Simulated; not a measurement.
# Ni4C4O12, PBE +U: a self-consistent calculation at fixed positions

Program: an electronic-structure code (development build), plane waves with its own PAW datasets. The cell is a known structure type with other elements put in, at an estimated volume. It was generated, and needn't be a real material.

## Input

Lengths are in Å, energies in eV and positions fractional. Keys for the starting density, mixing and convergence are left out.

```yaml
crystal:
  lattice:
    - [4.48687727, 0.0, 0.0]
    - [-4.48687727, 7.77151421, 0.0]
    - [-2.24343864, 1.2952527, 4.82972939]
  atoms:
    - { symbol: Ni, position: [0.0, 0.0, 0.0] }
    - { symbol: Ni, position: [0.0, 0.5, 0.0] }
    - { symbol: Ni, position: [0.5, 0.25, 0.5] }
    - { symbol: Ni, position: [0.5, 0.75, 0.5] }
    - { symbol: C, position: [0.25, 0.375, 0.75] }
    - { symbol: C, position: [0.25, 0.875, 0.75] }
    - { symbol: C, position: [0.75, 0.125, 0.25] }
    - { symbol: C, position: [0.75, 0.625, 0.25] }
    - { symbol: O, position: [0.5264, 0.375, 0.75] }
    - { symbol: O, position: [0.5264, 0.875, 0.75] }
    - { symbol: O, position: [0.25, 0.0132, 0.75] }
    - { symbol: O, position: [0.25, 0.5132, 0.75] }
    - { symbol: O, position: [0.9736, 0.2368, 0.75] }
    - { symbol: O, position: [0.9736, 0.7368, 0.75] }
    - { symbol: O, position: [0.4736, 0.125, 0.25] }
    - { symbol: O, position: [0.4736, 0.625, 0.25] }
    - { symbol: O, position: [0.75, 0.4868, 0.25] }
    - { symbol: O, position: [0.75, 0.9868, 0.25] }
    - { symbol: O, position: [0.0264, 0.2632, 0.25] }
    - { symbol: O, position: [0.0264, 0.7632, 0.25] }
kpoints:
  mp_grid: { grid: [5, 3, 4], shift: [0.5, 0.0, 0.5] }
magnetization:
  spin_polarized: true
scf:
  occupations: { method: fermi_dirac }
hamiltonian:
  pseudopotentials: { kind: paw }
  xc: pbe
  hubbard:
    projectors: all-electron-ortho-atomic
    sites: [{ species: Ni, l: d, u_eff: 2.45 }]
total_charge: -2
basis:
  ecutwfc: 420
```

## Result

- Free energy: -31137.1469 eV per cell, -1556.8573 eV per atom (its zero depends on the PAW datasets)
- Energy extrapolated to zero smearing: -31137.0490 eV per cell
- Valence electrons: 162
- k-points at the start of the run: 30
- Spin: collinear
- Total spin moment of the cell: about 6.0 μB

Electrons near each atom are the smooth valence density's integral over a sphere (radii in Å: Ni 1.38, C 1.06, O 0.95). The spheres may overlap, only waves up to 11 Å⁻¹ are summed, and the values aren't ionic charges. The spin moments are the program's own, from other spheres that don't overlap.

| Atom | Electrons | Spin moment, μB |
|---|---|---|
| Ni 1 | 17.97 | 1.28 |
| Ni 2 | 17.97 | 1.28 |
| Ni 3 | 17.97 | 1.28 |
| Ni 4 | 17.97 | 1.28 |
| C 5 | 6.66 | 0.00 |
| C 6 | 6.66 | 0.00 |
| C 7 | 6.66 | 0.00 |
| C 8 | 6.66 | 0.00 |
| O 9 | 6.13 | 0.04 |
| O 10 | 6.13 | 0.04 |
| O 11 | 6.13 | 0.05 |
| O 12 | 6.13 | 0.05 |
| O 13 | 6.13 | 0.04 |
| O 14 | 6.13 | 0.04 |
| O 15 | 6.13 | 0.04 |
| O 16 | 6.13 | 0.04 |
| O 17 | 6.13 | 0.05 |
| O 18 | 6.13 | 0.05 |
| O 19 | 6.13 | 0.04 |
| O 20 | 6.13 | 0.04 |

Long-wave Fourier components of the smooth valence density, as its integral over the cell times exp(-iG·r), in electrons:

| h k l | d, Å | Re | Im |
|---|---|---|---|
| 0 2 0 | 3.753 | -0.06 | 0.00 |
| 1 -2 -1 | 3.753 | 0.06 | 0.00 |
| 0 2 1 | 3.424 | 35.3 | 0.00 |
| 1 -2 0 | 3.424 | 35.3 | 0.00 |
| 1 0 -1 | 3.424 | 35.4 | 0.00 |
| 0 2 -1 | 2.650 | 69.1 | 0.00 |
| 1 0 1 | 2.650 | 69.0 | 0.00 |
| 1 -2 -2 | 2.650 | 69.1 | 0.00 |
| 0 0 2 | 2.415 | -3.48 | 0.00 |
| 0 2 2 | 2.323 | 0.07 | 0.00 |
| 1 -2 1 | 2.323 | -0.07 | 0.00 |
| 1 2 0 | 2.243 | 33.7 | 0.00 |
| 1 -4 -1 | 2.243 | 33.6 | 0.00 |
| 2 -2 -1 | 2.243 | 33.6 | 0.00 |

This state isn't known to be the ground state.
